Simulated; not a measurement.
# H4Br4, PBE: a self-consistent calculation at fixed positions

Program: an electronic-structure code (development build), plane waves with its own PAW datasets. The cell is strained, with displaced atoms. It was generated, and needn't be a real material.

## Input

Lengths are in Å, energies in eV and positions fractional. Keys for the starting density, mixing and convergence are left out.

```yaml
crystal:
  lattice:
    - [-5.908109, 0.00497, -0.00959]
    - [0.00959, -0.023012, 5.86859]
    - [2.953879, 5.910032, 2.916078]
  atoms:
    - { symbol: H, position: [0.019575, 0.98402, 0.062219] }
    - { symbol: H, position: [0.539761, 0.469234, 0.063021] }
    - { symbol: H, position: [0.735963, 0.837315, 0.488527] }
    - { symbol: H, position: [0.251125, 0.263537, 0.535458] }
    - { symbol: Br, position: [0.753507, 0.216338, 0.506006] }
    - { symbol: Br, position: [0.268872, 0.756259, 0.529908] }
    - { symbol: Br, position: [0.00135, 0.448051, 0.983231] }
    - { symbol: Br, position: [0.488024, 0.997123, 0.030995] }
kpoints:
  mp_grid: { grid: [4, 4, 3], shift: [0.5, 0.0, 0.5] }
magnetization:
  spin_polarized: false
scf:
  occupations: { method: fermi_dirac }
  lower_state_search: "off"
hamiltonian:
  pseudopotentials: { kind: paw }
  xc: pbe
basis:
  ecutwfc: 420
```

## Result

- Free energy: -11186.9487 eV per cell, -1398.3686 eV per atom (its zero depends on the PAW datasets)
- Energy extrapolated to zero smearing: -11186.9050 eV per cell
- Valence electrons: 32
- k-points at the start of the run: 24
- Spin: not polarised

Electrons near each atom are the smooth valence density's integral over a sphere (radii in Å: H 0.66, Br 1.40). The spheres may overlap, only waves up to 11 Å⁻¹ are summed, and the values aren't ionic charges.

| Atom | Electrons |
|---|---|
| H 1 | 0.34 |
| H 2 | 0.33 |
| H 3 | 0.35 |
| H 4 | 0.34 |
| Br 5 | 5.76 |
| Br 6 | 5.78 |
| Br 7 | 5.78 |
| Br 8 | 5.79 |

Long-wave Fourier components of the smooth valence density, as its integral over the cell times exp(-iG·r), in electrons:

| h k l | d, Å | Re | Im |
|---|---|---|---|
| 0 0 1 | 5.924 | -0.09 | 0.24 |
| 1 0 0 | 5.291 | -0.55 | -0.39 |
| 1 0 -1 | 5.284 | -0.30 | -1.85 |
| 0 1 0 | 5.275 | 1.92 | -1.64 |
| 0 1 1 | 5.242 | -1.82 | -3.14 |
| 1 -1 -1 | 4.170 | 0.51 | -0.08 |
| 1 1 0 | 4.157 | 0.13 | -1.35 |
| 1 -1 0 | 3.421 | -11.6 | 2.09 |
| 1 1 -1 | 3.410 | -11.5 | -2.47 |
| 1 -1 -2 | 3.399 | -10.8 | 0.94 |
| 1 1 1 | 3.396 | -11.2 | -1.34 |
| 0 1 -1 | 3.288 | -0.68 | -0.08 |
| 1 0 1 | 3.286 | 1.02 | 0.64 |
| 1 0 -2 | 3.281 | 1.13 | -2.00 |

This state isn't known to be the ground state.
